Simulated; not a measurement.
# Mg2Sb2Sr, PBE: a self-consistent calculation at fixed positions

Program: an electronic-structure code (development build), plane waves with its own PAW datasets. The cell is a known structure type with other elements put in, then strained and with its atoms displaced. It was generated, and needn't be a real material.

## Input

Lengths are in Å, energies in eV and positions fractional. Keys for the starting density, mixing and convergence are left out.

```yaml
crystal:
  lattice:
    - [2.405715, 4.141234, 0.125692]
    - [-2.42422, 4.151918, 0.001838]
    - [0.210317, 0.125031, 7.974518]
  atoms:
    - { symbol: Mg, position: [0.294056, 0.283837, 0.603011] }
    - { symbol: Mg, position: [0.657158, 0.608512, 0.362933] }
    - { symbol: Sb, position: [0.386872, 0.319524, 0.270727] }
    - { symbol: Sb, position: [0.724784, 0.657984, 0.745239] }
    - { symbol: Sr, position: [0.005249, 0.983573, 0.032279] }
kpoints:
  mp_grid: { grid: [4, 4, 3], shift: [0.5, 0.0, 0.5] }
magnetization:
  spin_polarized: false
scf:
  occupations: { method: fermi_dirac }
  lower_state_search: "off"
hamiltonian:
  pseudopotentials: { kind: paw }
  xc: pbe
basis:
  ecutwfc: 420
```

## Result

- Free energy: -20363.3481 eV per cell, -4072.6696 eV per atom (its zero depends on the PAW datasets)
- Energy extrapolated to zero smearing: -20363.3418 eV per cell
- Valence electrons: 60
- k-points at the start of the run: 24
- Spin: not polarised

Electrons near each atom are the smooth valence density's integral over a sphere (radii in Å: Mg 1.40, Sb 1.40, Sr 1.40). The spheres may overlap, only waves up to 11 Å⁻¹ are summed, and the values aren't ionic charges.

| Atom | Electrons |
|---|---|
| Mg 1 | 8.95 |
| Mg 2 | 8.96 |
| Sb 3 | 13.37 |
| Sb 4 | 13.20 |
| Sr 5 | 7.99 |

Long-wave Fourier components of the smooth valence density, as its integral over the cell times exp(-iG·r), in electrons:

| h k l | d, Å | Re | Im |
|---|---|---|---|
| 0 0 1 | 7.964 | -7.24 | -2.96 |
| 0 1 0 | 4.180 | -12.6 | -2.91 |
| 1 0 0 | 4.160 | -10.6 | 2.57 |
| 1 1 0 | 4.145 | -12.9 | -0.40 |
| 0 0 2 | 3.982 | -15.0 | -0.05 |
| 1 0 1 | 3.782 | 3.22 | 9.26 |
| 0 1 -1 | 3.747 | 21.5 | 3.32 |
| 1 1 1 | 3.725 | 21.3 | -8.26 |
| 0 1 1 | 3.657 | 1.64 | 5.44 |
| 1 1 -1 | 3.631 | 2.96 | 10.9 |
| 1 0 -1 | 3.599 | 18.4 | -4.88 |
| 1 0 2 | 2.968 | 1.74 | -11.5 |
| 0 1 -2 | 2.926 | 21.0 | 4.71 |
| 1 1 2 | 2.917 | 18.7 | 3.23 |

This state isn't known to be the ground state.
